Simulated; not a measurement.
# Bi4Pt6S4, r2SCAN: a self-consistent calculation at fixed positions

Program: an electronic-structure code (development build), plane waves with its own PAW datasets. The cell matches entry 7128637 of the Crystallography Open Database, at 1.019 times its volume per atom.

## Input

Lengths are in Å, energies in eV and positions fractional. Keys for the starting density, mixing and convergence are left out.

```yaml
crystal:
  lattice:
    - [-4.232612, 4.232612, 4.232612]
    - [4.232612, -4.232612, 4.232612]
    - [4.232612, 4.232612, -4.232612]
  atoms:
    - { symbol: Bi, position: [0.5, 0.0, 0.4864] }
    - { symbol: Bi, position: [0.0136, 0.0136, 0.0136] }
    - { symbol: Bi, position: [0.0, 0.4864, 0.5] }
    - { symbol: Bi, position: [0.4864, 0.5, 0.0] }
    - { symbol: Pt, position: [0.25, 0.5367, 0.2867] }
    - { symbol: Pt, position: [0.75, 0.9633, 0.2133] }
    - { symbol: Pt, position: [0.2867, 0.25, 0.5367] }
    - { symbol: Pt, position: [0.2133, 0.75, 0.9633] }
    - { symbol: Pt, position: [0.5367, 0.2867, 0.25] }
    - { symbol: Pt, position: [0.9633, 0.2133, 0.75] }
    - { symbol: S, position: [0.9484, 0.5, 0.0] }
    - { symbol: S, position: [0.0, 0.9484, 0.5] }
    - { symbol: S, position: [0.5516, 0.5516, 0.5516] }
    - { symbol: S, position: [0.5, 0.0, 0.9484] }
kpoints:
  mp_grid: { grid: [3, 3, 3], shift: [0.5, 0.5, 0.5] }
magnetization:
  spin_polarized: false
scf:
  occupations: { method: fermi_dirac, width: 0.0559 }
  lower_state_search: "off"
hamiltonian:
  pseudopotentials: { kind: paw }
  xc: r2scan
basis:
  ecutwfc: 500
```

## Result

- Free energy: -128493.4691 eV per cell, -9178.1049 eV per atom (its zero depends on the PAW datasets)
- Energy extrapolated to zero smearing: -128493.4477 eV per cell
- Valence electrons: 192
- k-points at the start of the run: 4
- Spin: not polarised

Electrons near each atom are the smooth valence density's integral over a sphere (radii in Å: Bi 1.40, Pt 1.40, S 1.32). The spheres may overlap, only waves up to 11 Å⁻¹ are summed, and the values aren't ionic charges.

| Atom | Electrons |
|---|---|
| Bi 1 | 12.76 |
| Bi 2 | 12.76 |
| Bi 3 | 12.76 |
| Bi 4 | 12.76 |
| Pt 5 | 17.13 |
| Pt 6 | 17.13 |
| Pt 7 | 17.13 |
| Pt 8 | 17.13 |
| Pt 9 | 17.13 |
| Pt 10 | 17.13 |
| S 11 | 5.53 |
| S 12 | 5.53 |
| S 13 | 5.53 |
| S 14 | 5.53 |

Long-wave Fourier components of the smooth valence density, as its integral over the cell times exp(-iG·r), in electrons:

| h k l | d, Å | Re | Im |
|---|---|---|---|
| 0 0 1 | 5.986 | 0.00 | -22.4 |
| 0 1 0 | 5.986 | 0.00 | -22.4 |
| 0 1 -1 | 5.986 | 0.00 | 22.4 |
| 1 0 0 | 5.986 | 0.00 | -22.4 |
| 1 0 -1 | 5.986 | 0.00 | -22.4 |
| 1 -1 0 | 5.986 | 0.00 | 22.4 |
| 1 1 -1 | 4.233 | 2.12 | 0.00 |
| 1 -1 1 | 4.233 | 2.12 | 0.00 |
| 1 -1 -1 | 4.233 | 2.12 | 0.00 |
| 0 1 1 | 3.456 | 10.2 | 25.9 |
| 0 1 -2 | 3.456 | 10.2 | 25.9 |
| 0 2 -1 | 3.456 | -10.2 | 25.9 |
| 1 0 1 | 3.456 | 10.2 | 25.9 |
| 1 0 -2 | 3.456 | -10.2 | -25.9 |

This state isn't known to be the ground state.
